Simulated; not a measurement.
# Tl4Zn2Sn2Sb8, r2SCAN: a self-consistent calculation at fixed positions

Program: an electronic-structure code (development build), plane waves with its own PAW datasets. The cell is a slab in vacuum. It was generated, and needn't be a real material.

## Input

Lengths are in Å, energies in eV and positions fractional. Keys for the starting density, mixing and convergence are left out.

```yaml
crystal:
  lattice:
    - [10.681686, 0.0, 0.0]
    - [0.820687, -6.651051, 0.0]
    - [0.0, 0.0, 22.12781025]
  atoms:
    - { symbol: Tl, position: [0.185577, 0.733023, 0.45373389] }
    - { symbol: Tl, position: [0.653757, 0.332329, 0.6142015] }
    - { symbol: Tl, position: [0.379886, 0.378965, 0.39250386] }
    - { symbol: Tl, position: [0.923617, 0.999608, 0.52127038] }
    - { symbol: Zn, position: [0.869801, 0.386358, 0.384132] }
    - { symbol: Zn, position: [0.391228, 0.011583, 0.5377989] }
    - { symbol: Sn, position: [0.660416, 0.700354, 0.44809754] }
    - { symbol: Sn, position: [0.146389, 0.356989, 0.615868] }
    - { symbol: Sb, position: [0.097247, 0.217115, 0.42787124] }
    - { symbol: Sb, position: [0.684863, 0.822193, 0.58744305] }
    - { symbol: Sb, position: [0.840227, 0.803934, 0.39959938] }
    - { symbol: Sb, position: [0.338689, 0.455556, 0.55175112] }
    - { symbol: Sb, position: [0.437258, 0.884991, 0.40995704] }
    - { symbol: Sb, position: [0.966865, 0.504258, 0.54884152] }
    - { symbol: Sb, position: [0.659405, 0.383797, 0.45516332] }
    - { symbol: Sb, position: [0.209583, 0.961915, 0.60226133] }
kpoints:
  mp_grid: { grid: [2, 3, 1], shift: [0.5, 0.5, 0.0] }
magnetization:
  spin_polarized: false
scf:
  occupations: { method: fermi_dirac }
  lower_state_search: "off"
hamiltonian:
  pseudopotentials: { kind: paw }
  xc: r2scan
efield:
  axis: 3
  dipole_correction: true
  amplitude: 0.116
basis:
  ecutwfc: 500
```

## Result

- Free energy: -116543.8921 eV per cell, -7283.9933 eV per atom (its zero depends on the PAW datasets)
- Energy extrapolated to zero smearing: -116543.7044 eV per cell
- Valence electrons: 224
- k-points at the start of the run: 3
- Spin: not polarised

Electrons near each atom are the smooth valence density's integral over a sphere (radii in Å: Tl 1.40, Zn 1.40, Sn 1.40, Sb 1.40). The spheres may overlap, only waves up to 11 Å⁻¹ are summed, and the values aren't ionic charges.

| Atom | Electrons |
|---|---|
| Tl 1 | 11.22 |
| Tl 2 | 11.13 |
| Tl 3 | 11.18 |
| Tl 4 | 11.20 |
| Zn 5 | 11.03 |
| Zn 6 | 11.06 |
| Sn 7 | 13.00 |
| Sn 8 | 12.45 |
| Sb 9 | 12.92 |
| Sb 10 | 12.89 |
| Sb 11 | 13.23 |
| Sb 12 | 13.05 |
| Sb 13 | 13.07 |
| Sb 14 | 13.04 |
| Sb 15 | 13.54 |
| Sb 16 | 13.12 |

Long-wave Fourier components of the smooth valence density, as its integral over the cell times exp(-iG·r), in electrons:

| h k l | d, Å | Re | Im |
|---|---|---|---|
| 0 0 1 | 22.128 | -193 | -3.44 |
| 0 0 2 | 11.064 | 115 | 6.60 |
| 1 0 0 | 10.601 | 2.51 | -1.63 |
| 1 0 1 | 9.561 | 8.50 | 3.25 |
| 1 0 -1 | 9.561 | -12.4 | -0.37 |
| 1 0 2 | 7.655 | -15.7 | -4.29 |
| 1 0 -2 | 7.655 | 17.4 | 2.43 |
| 0 0 3 | 7.376 | -24.2 | -8.54 |
| 0 1 0 | 6.651 | -12.2 | -0.81 |
| 0 1 1 | 6.370 | 16.6 | 1.75 |
| 0 1 -1 | 6.370 | 2.58 | -5.73 |
| 1 0 3 | 6.055 | 16.3 | 4.77 |
| 1 0 -3 | 6.055 | -16.6 | -4.34 |
| 1 1 0 | 5.973 | -20.5 | -21.1 |

This state isn't known to be the ground state.
